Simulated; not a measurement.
# Au, a composed functional: a self-consistent calculation at fixed positions

Program: an electronic-structure code (development build), plane waves with its own PAW datasets. The cell is a known structure type with other elements put in, then strained and with its atoms displaced. It was generated, and needn't be a real material.

## Input

Lengths are in Å, energies in eV and positions fractional. Keys for the starting density, mixing and convergence are left out.

```yaml
crystal:
  lattice:
    - [0.023585, 2.191031, 2.181812]
    - [2.07915, -0.038375, 2.243772]
    - [2.050926, 2.224767, -0.010151]
  atoms:
    - { symbol: Au, position: [0.944934, 0.907794, 0.078376] }
kpoints:
  mp_grid: { grid: [7, 7, 7], shift: [0.0, 0.0, 0.5] }
magnetization:
  spin_polarized: false
scf:
  occupations: { method: fermi_dirac }
  lower_state_search: "off"
hamiltonian:
  pseudopotentials: { kind: paw }
  xc:
    exchange: { pbe: { weight: 1.0, kappa: 0.583, mu: 0.1361 } }
    correlation: pbe
basis:
  ecutwfc: 420
```

## Result

- Free energy: -13008.2885 eV per cell, -13008.2885 eV per atom (its zero depends on the PAW datasets)
- Energy extrapolated to zero smearing: -13008.2832 eV per cell
- Valence electrons: 19
- k-points at the start of the run: 172
- Spin: not polarised

Electrons near each atom are the smooth valence density's integral over a sphere (radii in Å: Au 1.40). The spheres may overlap, only waves up to 11 Å⁻¹ are summed, and the values aren't ionic charges.

| Atom | Electrons |
|---|---|
| Au 1 | 17.63 |

Long-wave Fourier components of the smooth valence density, as its integral over the cell times exp(-iG·r), in electrons:

| h k l | d, Å | Re | Im |
|---|---|---|---|
| 0 1 0 | 2.544 | 8.25 | 5.40 |
| 0 0 1 | 2.498 | 8.52 | -4.57 |
| 1 1 1 | 2.489 | 8.73 | 4.04 |
| 1 0 0 | 2.451 | 8.89 | 3.20 |
| 1 0 1 | 2.226 | 8.24 | -1.22 |
| 1 1 0 | 2.216 | 4.98 | 6.62 |
| 0 1 1 | 2.053 | 7.36 | 0.64 |
| 0 1 -1 | 1.597 | 2.14 | 3.93 |
| 2 1 1 | 1.546 | 2.94 | 2.90 |
| 1 2 1 | 1.525 | 2.11 | 3.37 |
| 1 -1 0 | 1.510 | 3.77 | -0.90 |
| 1 1 2 | 1.508 | 3.85 | -0.23 |
| 1 0 -1 | 1.488 | 2.49 | 2.77 |
| 1 2 0 | 1.349 | 0.18 | 2.71 |

This state isn't known to be the ground state.
